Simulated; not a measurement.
# CsCrP2S7, PBE with spin-orbit coupling: a self-consistent calculation at fixed positions

Program: an electronic-structure code (development build), plane waves with its own PAW datasets. The cell matches entry 2228057 of the Crystallography Open Database, at 0.981 times its volume per atom.

## Input

Lengths are in Å, energies in eV and positions fractional. Keys for the starting density, mixing and convergence are left out.

```yaml
crystal:
  lattice:
    - [4.265349, 4.741921, 0.0]
    - [4.265349, -4.741921, 0.0]
    - [0.883709, 0.0, -6.647899]
  atoms:
    - { symbol: Cs, position: [0.89716, 0.10284, 0.0] }
    - { symbol: Cr, position: [0.48837, 0.51163, 0.5] }
    - { symbol: P, position: [0.94007, 0.66113, 0.5753] }
    - { symbol: P, position: [0.33887, 0.05993, 0.4247] }
    - { symbol: S, position: [0.67587, 0.64289, 0.7663] }
    - { symbol: S, position: [0.35711, 0.32413, 0.2337] }
    - { symbol: S, position: [0.84387, 0.52393, 0.3352] }
    - { symbol: S, position: [0.47607, 0.15613, 0.6648] }
    - { symbol: S, position: [0.17438, 0.54942, 0.7166] }
    - { symbol: S, position: [0.45058, 0.82562, 0.2834] }
    - { symbol: S, position: [0.0073, 0.9927, 0.5] }
kpoints:
  mp_grid: { grid: [3, 3, 3], shift: [0.0, 0.0, 0.0] }
magnetization:
  noncollinear: true
  spin_orbit: true
scf:
  occupations: { method: fermi_dirac }
hamiltonian:
  pseudopotentials: { kind: paw_fr }
  xc: pbe
basis:
  ecutwfc: 420
```

## Result

- Free energy: -16883.7387 eV per cell, -1534.8853 eV per atom (its zero depends on the PAW datasets)
- Energy extrapolated to zero smearing: -16883.5843 eV per cell
- Valence electrons: 75
- k-points at the start of the run: 10
- Spin: spinor wavefunctions, with every site's spin moment under 0.01 μB

Electrons near each atom are the smooth valence density's integral over a sphere (radii in Å: Cs 1.40, Cr 1.40, P 1.39, S 1.32). The spheres may overlap, only waves up to 11 Å⁻¹ are summed, and the values aren't ionic charges.

| Atom | Electrons |
|---|---|
| Cs 1 | 6.69 |
| Cr 2 | 13.46 |
| P 3 | 5.70 |
| P 4 | 5.70 |
| S 5 | 5.49 |
| S 6 | 5.49 |
| S 7 | 5.48 |
| S 8 | 5.48 |
| S 9 | 5.51 |
| S 10 | 5.51 |
| S 11 | 5.53 |

Long-wave Fourier components of the smooth valence density, as its integral over the cell times exp(-iG·r), in electrons:

| h k l | d, Å | Re | Im |
|---|---|---|---|
| 0 0 1 | 6.648 | -24.1 | 0.00 |
| 0 1 0 | 6.312 | -10.6 | 0.92 |
| 1 0 0 | 6.312 | -10.6 | -0.92 |
| 0 1 1 | 4.820 | 8.79 | -8.48 |
| 1 0 1 | 4.820 | 8.79 | 8.48 |
| 1 -1 0 | 4.742 | 14.7 | -3.04 |
| 0 1 -1 | 4.368 | 13.8 | -2.06 |
| 1 0 -1 | 4.368 | 13.8 | 2.06 |
| 1 1 0 | 4.228 | 5.39 | 0.00 |
| 1 -1 1 | 3.861 | -8.82 | 9.56 |
| 1 -1 -1 | 3.861 | -8.82 | 9.56 |
| 1 1 1 | 3.802 | -10.2 | 0.00 |
| 1 1 -1 | 3.372 | 0.89 | 0.00 |
| 0 0 2 | 3.324 | 4.31 | 0.00 |

A later search on this cell and these settings reached a state 111 meV per atom lower, so the state above isn't the ground state.
